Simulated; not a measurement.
# Bi2Li2F8, PBE: a self-consistent calculation at fixed positions

Program: an electronic-structure code (development build), plane waves with its own PAW datasets. The cell is strained, with displaced atoms. It was generated, and needn't be a real material.

## Input

Lengths are in Å, energies in eV and positions fractional. Keys for the starting density, mixing and convergence are left out.

```yaml
crystal:
  lattice:
    - [0.008016, 5.263817, -0.009908]
    - [5.220613, 0.008016, 0.031021]
    - [2.581196, 2.646495, -5.590425]
  atoms:
    - { symbol: Bi, position: [0.001357, 0.995502, 0.007817] }
    - { symbol: Bi, position: [0.748792, 0.254086, 0.505059] }
    - { symbol: Li, position: [0.511236, 0.506331, 0.999028] }
    - { symbol: Li, position: [0.225904, 0.760482, 0.509617] }
    - { symbol: F, position: [0.312316, 0.40245, 0.660865] }
    - { symbol: F, position: [0.137337, 0.267748, 0.165313] }
    - { symbol: F, position: [0.004111, 0.939668, 0.656782] }
    - { symbol: F, position: [0.70229, 0.580307, 0.158462] }
    - { symbol: F, position: [0.421672, 0.861576, 0.83728] }
    - { symbol: F, position: [0.597519, 0.985985, 0.338822] }
    - { symbol: F, position: [0.745274, 0.29547, 0.838645] }
    - { symbol: F, position: [0.076063, 0.664403, 0.336005] }
kpoints:
  mp_grid: { grid: [4, 4, 3], shift: [0.5, 0.0, 0.5] }
magnetization:
  spin_polarized: false
scf:
  occupations: { method: fermi_dirac }
  lower_state_search: "off"
hamiltonian:
  pseudopotentials: { kind: paw }
  xc: pbe
basis:
  ecutwfc: 420
```

## Result

- Free energy: -31678.3662 eV per cell, -2639.8639 eV per atom (its zero depends on the PAW datasets)
- Energy extrapolated to zero smearing: -31678.3662 eV per cell
- Valence electrons: 92
- k-points at the start of the run: 24
- Spin: not polarised

Electrons near each atom are the smooth valence density's integral over a sphere (radii in Å: Bi 1.40, Li 1.40, F 0.96). The spheres may overlap, only waves up to 11 Å⁻¹ are summed, and the values aren't ionic charges.

| Atom | Electrons |
|---|---|
| Bi 1 | 12.52 |
| Bi 2 | 12.52 |
| Li 3 | 3.59 |
| Li 4 | 4.25 |
| F 5 | 6.70 |
| F 6 | 6.71 |
| F 7 | 6.73 |
| F 8 | 6.72 |
| F 9 | 6.72 |
| F 10 | 6.70 |
| F 11 | 6.72 |
| F 12 | 6.72 |

Long-wave Fourier components of the smooth valence density, as the integral over the cell of the density times exp(-iG·r), in electrons:

| h k l | d, Å | Re | Im |
|---|---|---|---|
| 0 0 1 | 5.601 | -0.21 | -0.21 |
| 1 0 1 | 4.771 | 7.71 | -7.80 |
| 1 0 0 | 4.757 | 9.76 | 7.99 |
| 0 1 0 | 4.753 | 8.33 | -8.01 |
| 0 1 1 | 4.710 | 9.05 | 8.96 |
| 1 1 1 | 3.712 | -0.83 | -0.34 |
| 1 -1 0 | 3.701 | -1.94 | 0.99 |
| 1 -1 1 | 3.103 | 17.6 | -0.69 |
| 1 1 0 | 3.103 | 17.2 | 0.26 |
| 1 1 2 | 3.086 | 19.1 | -1.11 |
| 1 -1 -1 | 3.072 | 17.8 | 0.05 |
| 0 1 -1 | 3.054 | -1.75 | -1.88 |
| 1 0 2 | 3.051 | -0.68 | -3.08 |
| 1 0 -1 | 3.040 | -1.16 | 2.74 |

This state isn't known to be the ground state.
